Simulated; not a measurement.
# Al3Ho3Ge2Ni, PBEsol: a self-consistent calculation at fixed positions

Program: an electronic-structure code (development build), plane waves with its own PAW datasets. The cell is a known structure type with other elements put in, then strained and with its atoms displaced. It was generated, and needn't be a real material.

## Input

Lengths are in Å, energies in eV and positions fractional. Keys for the starting density, mixing and convergence are left out.

```yaml
crystal:
  lattice:
    - [3.523566, 5.849443, 0.014791]
    - [-3.397596, 5.776715, 0.17547]
    - [-0.096121, 0.065713, 4.24333]
  atoms:
    - { symbol: Al, position: [0.253522, 0.778021, 0.517363] }
    - { symbol: Al, position: [0.750246, 0.020154, 0.546345] }
    - { symbol: Al, position: [0.939647, 0.271917, 0.52777] }
    - { symbol: Ho, position: [0.513188, 0.452667, 0.005721] }
    - { symbol: Ho, position: [0.426026, 0.992501, 0.953076] }
    - { symbol: Ho, position: [0.97991, 0.622139, 0.008371] }
    - { symbol: Ge, position: [0.292621, 0.364507, 0.464957] }
    - { symbol: Ge, position: [0.657922, 0.726922, 0.541366] }
    - { symbol: Ni, position: [0.977845, 0.011873, 0.964857] }
kpoints:
  mp_grid: { grid: [3, 3, 4], shift: [0.5, 0.0, 0.0] }
magnetization:
  spin_polarized: false
scf:
  occupations: { method: fermi_dirac }
  lower_state_search: "off"
hamiltonian:
  pseudopotentials: { kind: paw }
  xc: pbesol
basis:
  ecutwfc: 420
```

## Result

- Free energy: -49507.2691 eV per cell, -5500.8077 eV per atom (its zero depends on the PAW datasets)
- Energy extrapolated to zero smearing: -49506.2776 eV per cell
- Valence electrons: 118
- k-points at the start of the run: 19
- Spin: not polarised

Electrons near each atom are the smooth valence density's integral over a sphere (radii in Å: Al 1.40, Ho 1.40, Ge 1.40, Ni 1.38). The spheres may overlap, only waves up to 11 Å⁻¹ are summed, and the values aren't ionic charges.

| Atom | Electrons |
|---|---|
| Al 1 | 2.17 |
| Al 2 | 2.34 |
| Al 3 | 2.09 |
| Ho 4 | 19.11 |
| Ho 5 | 19.16 |
| Ho 6 | 19.16 |
| Ge 7 | 13.19 |
| Ge 8 | 13.39 |
| Ni 9 | 17.70 |

Long-wave Fourier components of the smooth valence density, as its integral over the cell times exp(-iG·r), in electrons:

| h k l | d, Å | Re | Im |
|---|---|---|---|
| 1 0 0 | 6.001 | -8.39 | -2.94 |
| 0 1 0 | 5.884 | -3.80 | 9.71 |
| 1 1 0 | 5.810 | -9.74 | 8.78 |
| 0 0 1 | 4.238 | 37.7 | 8.03 |
| 0 1 1 | 3.534 | 6.88 | 13.5 |
| 1 0 -1 | 3.501 | 11.9 | 1.49 |
| 1 1 1 | 3.478 | 22.7 | 3.25 |
| 1 -1 0 | 3.457 | 22.7 | -9.46 |
| 1 0 1 | 3.424 | 5.72 | -1.89 |
| 2 1 0 | 3.412 | 14.5 | 19.5 |
| 1 1 -1 | 3.372 | 10.3 | 5.30 |
| 0 1 -1 | 3.351 | 14.7 | -6.59 |
| 1 2 0 | 3.347 | 9.52 | -36.1 |
| 2 0 0 | 3.001 | 34.8 | 12.3 |

This state isn't known to be the ground state.
